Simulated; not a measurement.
# GaHGeCa, a composed functional: a self-consistent calculation at fixed positions

Program: an electronic-structure code (development build), plane waves with its own PAW datasets. The cell matches entry 4124018 of the Crystallography Open Database, at 1.013 times its volume per atom.

## Input

Lengths are in Å, energies in eV and positions fractional. Keys for the starting density, mixing and convergence are left out.

```yaml
crystal:
  lattice:
    - [4.16854435, 0.0, 0.0]
    - [-2.08427217, 3.61006043, 0.0]
    - [0.0, 0.0, 4.81990137]
  atoms:
    - { symbol: Ga, position: [0.6667, 0.3333, 0.5652] }
    - { symbol: H, position: [0.6667, 0.3333, 0.9293] }
    - { symbol: Ge, position: [0.3333, 0.6667, 0.4243] }
    - { symbol: Ca, position: [0.0, 0.0, 0.0] }
kpoints:
  mp_grid: { grid: [5, 5, 4], shift: [0.0, 0.0, 0.5] }
magnetization:
  spin_polarized: false
scf:
  occupations: { method: fermi_dirac }
hamiltonian:
  pseudopotentials: { kind: paw }
  xc:
    exchange: { pbe: { weight: 1.0, kappa: 1.031, mu: 0.1877 } }
    correlation: { pbesol: 1.0 }
basis:
  ecutwfc: 420
```

## Result

- Free energy: -9894.3234 eV per cell, -2473.5809 eV per atom (its zero depends on the PAW datasets)
- Energy extrapolated to zero smearing: -9894.3218 eV per cell
- Valence electrons: 38
- k-points at the start of the run: 30
- Spin: not polarised

Electrons near each atom are the smooth valence density's integral over a sphere (radii in Å: Ga 1.40, H 0.66, Ge 1.40, Ca 1.40). The spheres may overlap, only waves up to 11 Å⁻¹ are summed, and the values aren't ionic charges.

| Atom | Electrons |
|---|---|
| Ga 1 | 12.27 |
| H 2 | 0.67 |
| Ge 3 | 13.10 |
| Ca 4 | 8.44 |

Long-wave Fourier components of the smooth valence density, as its integral over the cell times exp(-iG·r), in electrons:

| h k l | d, Å | Re | Im |
|---|---|---|---|
| 0 0 1 | 4.820 | -12.4 | -0.70 |
| 1 -1 0 | 3.610 | -4.38 | 0.00 |
| 0 1 0 | 3.610 | -4.37 | 0.00 |
| 1 0 0 | 3.610 | -4.37 | 0.00 |
| 1 -1 1 | 2.889 | 20.5 | -0.50 |
| 1 -1 -1 | 2.889 | 6.28 | -1.03 |
| 0 1 1 | 2.889 | 20.5 | -0.50 |
| 0 1 -1 | 2.889 | 6.27 | -1.03 |
| 1 0 1 | 2.889 | 6.27 | 1.03 |
| 1 0 -1 | 2.889 | 20.5 | 0.50 |
| 0 0 2 | 2.410 | 15.2 | 1.44 |
| 1 -2 0 | 2.084 | 18.9 | 0.00 |
| 2 -1 0 | 2.084 | 18.9 | 0.00 |
| 1 1 0 | 2.084 | 18.9 | 0.00 |

This state isn't known to be the ground state.
